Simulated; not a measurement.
# Sr2CeO6Re, BLYP: a self-consistent calculation at fixed positions

Program: an electronic-structure code (development build), plane waves with its own PAW datasets. The cell is a known structure type with other elements put in, at an estimated volume. It was generated, and needn't be a real material.

## Input

Lengths are in Å, energies in eV and positions fractional. Keys for the starting density, mixing and convergence are left out.

```yaml
crystal:
  lattice:
    - [0.0, 4.08857541, 4.08857541]
    - [4.08857541, 0.0, 4.08857541]
    - [4.08857541, 4.08857541, 0.0]
  atoms:
    - { symbol: Sr, position: [0.25, 0.25, 0.25] }
    - { symbol: Sr, position: [0.75, 0.75, 0.75] }
    - { symbol: Ce, position: [0.5, 0.5, 0.5] }
    - { symbol: O, position: [0.75, 0.25, 0.25] }
    - { symbol: O, position: [0.25, 0.75, 0.25] }
    - { symbol: O, position: [0.25, 0.75, 0.75] }
    - { symbol: O, position: [0.75, 0.25, 0.75] }
    - { symbol: O, position: [0.25, 0.25, 0.75] }
    - { symbol: O, position: [0.75, 0.75, 0.25] }
    - { symbol: Re, position: [0.0, 0.0, 0.0] }
kpoints:
  mp_grid: { grid: [4, 4, 4], shift: [0.0, 0.0, 0.0] }
magnetization:
  spin_polarized: false
scf:
  occupations: { method: fermi_dirac }
  lower_state_search: "off"
hamiltonian:
  pseudopotentials: { kind: paw }
  xc: blyp
basis:
  ecutwfc: 420
```

## Result

- Free energy: -28025.8128 eV per cell, -2802.5813 eV per atom (its zero depends on the PAW datasets)
- Energy extrapolated to zero smearing: -28025.7064 eV per cell
- Valence electrons: 83
- k-points at the start of the run: 8
- Spin: not polarised

Electrons near each atom are the smooth valence density's integral over a sphere (radii in Å: Sr 1.40, Ce 1.40, O 0.95, Re 1.40). The spheres may overlap, only waves up to 11 Å⁻¹ are summed, and the values aren't ionic charges.

| Atom | Electrons |
|---|---|
| Sr 1 | 7.99 |
| Sr 2 | 7.99 |
| Ce 3 | 10.49 |
| O 4 | 5.78 |
| O 5 | 5.78 |
| O 6 | 5.78 |
| O 7 | 5.78 |
| O 8 | 5.78 |
| O 9 | 5.78 |
| Re 10 | 13.97 |

Long-wave Fourier components of the smooth valence density, as its integral over the cell times exp(-iG·r), in electrons:

| h k l | d, Å | Re | Im |
|---|---|---|---|
| 0 0 1 | 4.721 | 3.39 | 0.00 |
| 0 1 0 | 4.721 | 3.39 | 0.00 |
| 1 0 0 | 4.721 | 3.39 | 0.00 |
| 1 1 1 | 4.721 | 3.39 | 0.00 |
| 0 1 1 | 4.089 | 15.5 | 0.00 |
| 1 0 1 | 4.089 | 15.5 | 0.00 |
| 1 1 0 | 4.089 | 15.5 | 0.00 |
| 1 2 1 | 2.891 | 12.2 | 0.00 |
| 2 1 1 | 2.891 | 12.2 | 0.00 |
| 0 1 -1 | 2.891 | 12.2 | 0.00 |
| 1 0 -1 | 2.891 | 12.2 | 0.00 |
| 1 1 2 | 2.891 | 12.2 | 0.00 |
| 1 -1 0 | 2.891 | 12.2 | 0.00 |
| 0 1 2 | 2.466 | 3.35 | 0.00 |

This state isn't known to be the ground state.
